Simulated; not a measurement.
# TbTaBa2O6, PBE +U: a self-consistent calculation at fixed positions

Program: an electronic-structure code (development build), plane waves with its own PAW datasets. The cell is a known structure type with other elements put in, at an estimated volume. It was generated, and needn't be a real material.

## Input

Lengths are in Å, energies in eV and positions fractional. Keys for the starting density, mixing and convergence are left out.

```yaml
crystal:
  lattice:
    - [0.0, 4.28766361, 4.28766361]
    - [4.28766361, 0.0, 4.28766361]
    - [4.28766361, 4.28766361, 0.0]
  atoms:
    - { symbol: Tb, position: [0.0, 0.0, 0.0], spin: 6.0 }
    - { symbol: Ta, position: [0.5, 0.5, 0.5] }
    - { symbol: Ba, position: [0.25, 0.25, 0.25] }
    - { symbol: Ba, position: [0.75, 0.75, 0.75] }
    - { symbol: O, position: [0.732061115, 0.267938885, 0.267938885] }
    - { symbol: O, position: [0.267938885, 0.732061115, 0.732061115] }
    - { symbol: O, position: [0.267938885, 0.732061115, 0.267938885] }
    - { symbol: O, position: [0.732061115, 0.267938885, 0.732061115] }
    - { symbol: O, position: [0.267938885, 0.267938885, 0.732061115] }
    - { symbol: O, position: [0.732061115, 0.732061115, 0.267938885] }
kpoints:
  mp_grid: { grid: [4, 4, 4], shift: [0.0, 0.0, 0.0] }
magnetization:
  spin_polarized: true
scf:
  occupations: { method: fermi_dirac }
hamiltonian:
  pseudopotentials: { kind: paw }
  xc: pbe
  hubbard:
    projectors: all-electron-ortho-atomic
    sites: [{ species: Tb, l: f, u_eff: 3.1 }]
basis:
  ecutwfc: 420
```

## Result

- Free energy: -35195.9627 eV per cell, -3519.5963 eV per atom (its zero depends on the PAW datasets)
- Energy extrapolated to zero smearing: -35195.9627 eV per cell
- Valence electrons: 88
- k-points at the start of the run: 8
- Spin: collinear
- Total spin moment of the cell: about 6.0 μB

Electrons near each atom are the smooth valence density's integral over a sphere (radii in Å: Tb 1.40, Ta 1.40, Ba 1.40, O 0.95). The spheres may overlap, only waves up to 11 Å⁻¹ are summed, and the values aren't ionic charges. The spin moments are the program's own, from other spheres that don't overlap.

| Atom | Electrons | Spin moment, μB |
|---|---|---|
| Tb 1 | 16.88 | 5.87 |
| Ta 2 | 11.92 | 0.00 |
| Ba 3 | 7.34 | 0.00 |
| Ba 4 | 7.34 | 0.00 |
| O 5 | 5.71 | 0.00 |
| O 6 | 5.71 | 0.00 |
| O 7 | 5.71 | 0.00 |
| O 8 | 5.71 | 0.00 |
| O 9 | 5.71 | 0.00 |
| O 10 | 5.71 | 0.00 |

Eigenvalues of the Hubbard occupation matrices (spin up; spin down):

- Tb 1 4f: 1.00 1.00 1.00 1.00 1.00 1.00 1.00; 0.01 0.01 0.01 0.03 0.03 0.03 1.00

Long-wave Fourier components of the smooth valence density, as its integral over the cell times exp(-iG·r), in electrons:

| h k l | d, Å | Re | Im |
|---|---|---|---|
| 0 0 1 | 4.951 | 1.90 | 0.00 |
| 0 1 0 | 4.951 | 1.90 | 0.00 |
| 1 0 0 | 4.951 | 1.90 | 0.00 |
| 1 1 1 | 4.951 | 1.90 | 0.00 |
| 0 1 1 | 4.288 | 22.9 | 0.00 |
| 1 0 1 | 4.288 | 22.9 | 0.00 |
| 1 1 0 | 4.288 | 22.9 | 0.00 |
| 1 2 1 | 3.032 | 16.4 | 0.00 |
| 2 1 1 | 3.032 | 16.4 | 0.00 |
| 0 1 -1 | 3.032 | 16.4 | 0.00 |
| 1 0 -1 | 3.032 | 16.4 | 0.00 |
| 1 1 2 | 3.032 | 16.4 | 0.00 |
| 1 -1 0 | 3.032 | 16.4 | 0.00 |
| 0 1 2 | 2.586 | 5.73 | 0.00 |

This state isn't known to be the ground state. An open f shell has many self-consistent states, and a run often ends in a higher one.
